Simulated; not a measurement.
# PdSm, PBE +U: a self-consistent calculation at fixed positions

Program: an electronic-structure code (development build), plane waves with its own PAW datasets. The cell is a known structure type with other elements put in, then strained and with its atoms displaced. It was generated, and needn't be a real material.

## Input

Lengths are in Å, energies in eV and positions fractional. Keys for the starting density, mixing and convergence are left out.

```yaml
crystal:
  lattice:
    - [-0.024134, 2.928337, 3.007061]
    - [2.950344, 0.021412, 2.961515]
    - [2.986336, 2.918783, -0.014579]
  atoms:
    - { symbol: Pd, position: [0.542355, 0.552329, 0.412898] }
    - { symbol: Sm, position: [0.988648, 0.981115, 0.014621] }
kpoints:
  mp_grid: { grid: [5, 5, 5], shift: [0.0, 0.5, 0.5] }
magnetization:
  spin_polarized: false
scf:
  occupations: { method: fermi_dirac }
hamiltonian:
  pseudopotentials: { kind: paw }
  xc: pbe
  hubbard:
    projectors: all-electron-ortho-atomic
    sites: [{ species: Sm, l: f, u: 3.84, j: 0.74 }]
basis:
  ecutwfc: 420
```

## Result

- Free energy: -15213.6744 eV per cell, -7606.8372 eV per atom (its zero depends on the PAW datasets)
- Energy extrapolated to zero smearing: -15213.6374 eV per cell
- Valence electrons: 34
- k-points at the start of the run: 63
- Spin: not polarised

Electrons near each atom are the smooth valence density's integral over a sphere (radii in Å: Pd 1.40, Sm 1.40). The spheres may overlap, only waves up to 11 Å⁻¹ are summed, and the values aren't ionic charges.

| Atom | Electrons |
|---|---|
| Pd 1 | 17.35 |
| Sm 2 | 13.84 |

Eigenvalues of the Hubbard occupation matrices (for one spin):

- Sm 2 4f: 0.00 0.01 0.01 0.01 0.94 0.95 0.97

Long-wave Fourier components of the smooth valence density, as its integral over the cell times exp(-iG·r), in electrons:

| h k l | d, Å | Re | Im |
|---|---|---|---|
| 1 0 0 | 3.449 | -2.63 | 4.10 |
| 0 0 1 | 3.434 | -1.18 | -7.62 |
| 1 1 1 | 3.413 | -3.08 | 1.58 |
| 0 1 0 | 3.380 | -2.41 | 5.27 |
| 1 1 0 | 2.991 | 18.2 | -4.90 |
| 0 1 1 | 2.980 | 20.0 | 2.76 |
| 1 0 1 | 2.913 | 19.4 | 2.99 |
| 1 0 -1 | 2.133 | 11.3 | -4.97 |
| 2 1 1 | 2.098 | 13.1 | -1.51 |
| 1 2 1 | 2.090 | 12.8 | -1.71 |
| 1 1 2 | 2.087 | 12.5 | 3.82 |
| 1 -1 0 | 2.079 | 13.4 | 0.23 |
| 0 1 -1 | 2.076 | 10.4 | -4.86 |
| 2 1 0 | 1.813 | 0.09 | 5.86 |

This state isn't known to be the ground state.
